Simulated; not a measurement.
# S4Li2Nb2, BLYP: a self-consistent calculation at fixed positions

Program: an electronic-structure code (development build), plane waves with its own PAW datasets. The cell is strained, with displaced atoms. It was generated, and needn't be a real material.

## Input

Lengths are in Å, energies in eV and positions fractional. Keys for the starting density, mixing and convergence are left out.

```yaml
crystal:
  lattice:
    - [1.629336, 2.849611, -0.005268]
    - [-1.642438, 2.857175, -0.014921]
    - [0.037385, -0.045141, 12.702905]
  atoms:
    - { symbol: S, position: [0.255855, 0.434698, 0.118301] }
    - { symbol: S, position: [0.601816, 0.71421, 0.622493] }
    - { symbol: S, position: [0.387443, 0.294168, 0.368249] }
    - { symbol: S, position: [0.746025, 0.642809, 0.869638] }
    - { symbol: Li, position: [0.046673, 0.986247, 0.001204] }
    - { symbol: Li, position: [0.912005, 0.066021, 0.492264] }
    - { symbol: Nb, position: [0.064317, 0.982909, 0.264284] }
    - { symbol: Nb, position: [0.935395, 0.067646, 0.750227] }
kpoints:
  mp_grid: { grid: [6, 6, 2], shift: [0.0, 0.0, 0.0] }
magnetization:
  spin_polarized: false
scf:
  occupations: { method: fermi_dirac, width: 0.1357 }
  lower_state_search: "off"
hamiltonian:
  pseudopotentials: { kind: paw }
  xc: blyp
basis:
  ecutwfc: 420
```

## Result

- Free energy: -13174.3697 eV per cell, -1646.7962 eV per atom (its zero depends on the PAW datasets)
- Energy extrapolated to zero smearing: -13174.3467 eV per cell
- Valence electrons: 56
- k-points at the start of the run: 40
- Spin: not polarised

Electrons near each atom are the smooth valence density's integral over a sphere (radii in Å: S 1.32, Li 1.40, Nb 1.40). The spheres may overlap, only waves up to 11 Å⁻¹ are summed, and the values aren't ionic charges.

| Atom | Electrons |
|---|---|
| S 1 | 5.50 |
| S 2 | 5.60 |
| S 3 | 5.93 |
| S 4 | 5.74 |
| Li 5 | 3.13 |
| Li 6 | 3.14 |
| Nb 7 | 11.75 |
| Nb 8 | 11.69 |

Long-wave Fourier components of the smooth valence density, as the integral over the cell of the density times exp(-iG·r), in electrons:

| h k l | d, Å | Re | Im |
|---|---|---|---|
| 0 0 1 | 12.703 | -0.94 | -0.03 |
| 0 0 2 | 6.351 | -16.9 | 2.15 |
| 0 0 3 | 4.234 | 2.74 | -0.86 |
| 0 0 4 | 3.176 | 6.11 | -3.91 |
| 1 1 0 | 2.853 | 11.4 | -1.41 |
| 0 1 0 | 2.844 | 10.7 | -1.55 |
| 1 0 0 | 2.833 | 11.1 | 0.32 |
| 1 1 -1 | 2.788 | -5.04 | 0.68 |
| 0 1 -1 | 2.780 | -0.23 | 1.44 |
| 1 1 1 | 2.780 | 2.84 | -0.29 |
| 0 1 1 | 2.770 | -4.16 | 1.20 |
| 1 0 1 | 2.766 | -8.00 | -1.35 |
| 1 0 -1 | 2.764 | 12.2 | -1.27 |
| 1 1 -2 | 2.610 | -7.35 | 1.38 |

This state isn't known to be the ground state.
